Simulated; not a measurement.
# Co2Se2, r2SCAN: a self-consistent calculation at fixed positions

Program: an electronic-structure code (development build), plane waves with its own PAW datasets. The cell is a known structure type with other elements put in, then strained and with its atoms displaced. It was generated, and needn't be a real material.

## Input

Lengths are in Å, energies in eV and positions fractional. Keys for the starting density, mixing and convergence are left out.

```yaml
crystal:
  lattice:
    - [3.494921, 0.025879, -0.013542]
    - [-1.725049, 3.038471, -0.027079]
    - [-0.020753, -0.059901, 5.351676]
  atoms:
    - { symbol: Co, position: [0.996135, 0.994878, 0.998013] }
    - { symbol: Co, position: [0.006645, 0.996755, 0.503102] }
    - { symbol: Se, position: [0.325781, 0.671681, 0.250092] }
    - { symbol: Se, position: [0.673795, 0.325912, 0.744406] }
kpoints:
  mp_grid: { grid: [6, 6, 4], shift: [0.0, 0.0, 0.0] }
magnetization:
  spin_polarized: false
scf:
  occupations: { method: gaussian, width: 0.2605 }
  lower_state_search: "off"
hamiltonian:
  pseudopotentials: { kind: paw }
  xc: r2scan
basis:
  ecutwfc: 500
```

## Result

- Free energy: -21219.6747 eV per cell, -5304.9187 eV per atom (its zero depends on the PAW datasets)
- Energy extrapolated to zero smearing: -21219.6264 eV per cell
- Valence electrons: 66
- k-points at the start of the run: 76
- Spin: not polarised

Electrons near each atom are the smooth valence density's integral over a sphere (radii in Å: Co 1.39, Se 1.40). The spheres may overlap, only waves up to 11 Å⁻¹ are summed, and the values aren't ionic charges.

| Atom | Electrons |
|---|---|
| Co 1 | 16.97 |
| Co 2 | 17.02 |
| Se 3 | 15.34 |
| Se 4 | 15.36 |

Long-wave Fourier components of the smooth valence density, as the integral over the cell of the density times exp(-iG·r), in electrons:

| h k l | d, Å | Re | Im |
|---|---|---|---|
| 0 0 1 | 5.351 | -0.49 | 0.48 |
| 1 0 0 | 3.052 | 15.4 | -0.24 |
| 0 1 0 | 3.051 | 15.2 | 0.60 |
| 1 -1 0 | 3.013 | 12.8 | -0.81 |
| 0 1 -1 | 2.676 | -17.6 | -0.07 |
| 0 0 2 | 2.675 | 3.73 | -0.87 |
| 1 0 -1 | 2.671 | 18.0 | 0.12 |
| 1 0 1 | 2.631 | -17.4 | 0.84 |
| 1 -1 1 | 2.631 | 16.5 | 1.21 |
| 0 1 1 | 2.625 | 17.7 | 0.96 |
| 1 -1 -1 | 2.621 | -16.0 | 0.64 |
| 0 1 -2 | 2.034 | 27.3 | 0.45 |
| 1 0 -2 | 2.030 | 26.2 | -0.26 |
| 1 -1 2 | 2.005 | 27.6 | -0.58 |

This state isn't known to be the ground state. Spin polarisation was switched off, and a magnetic state may lie much lower.
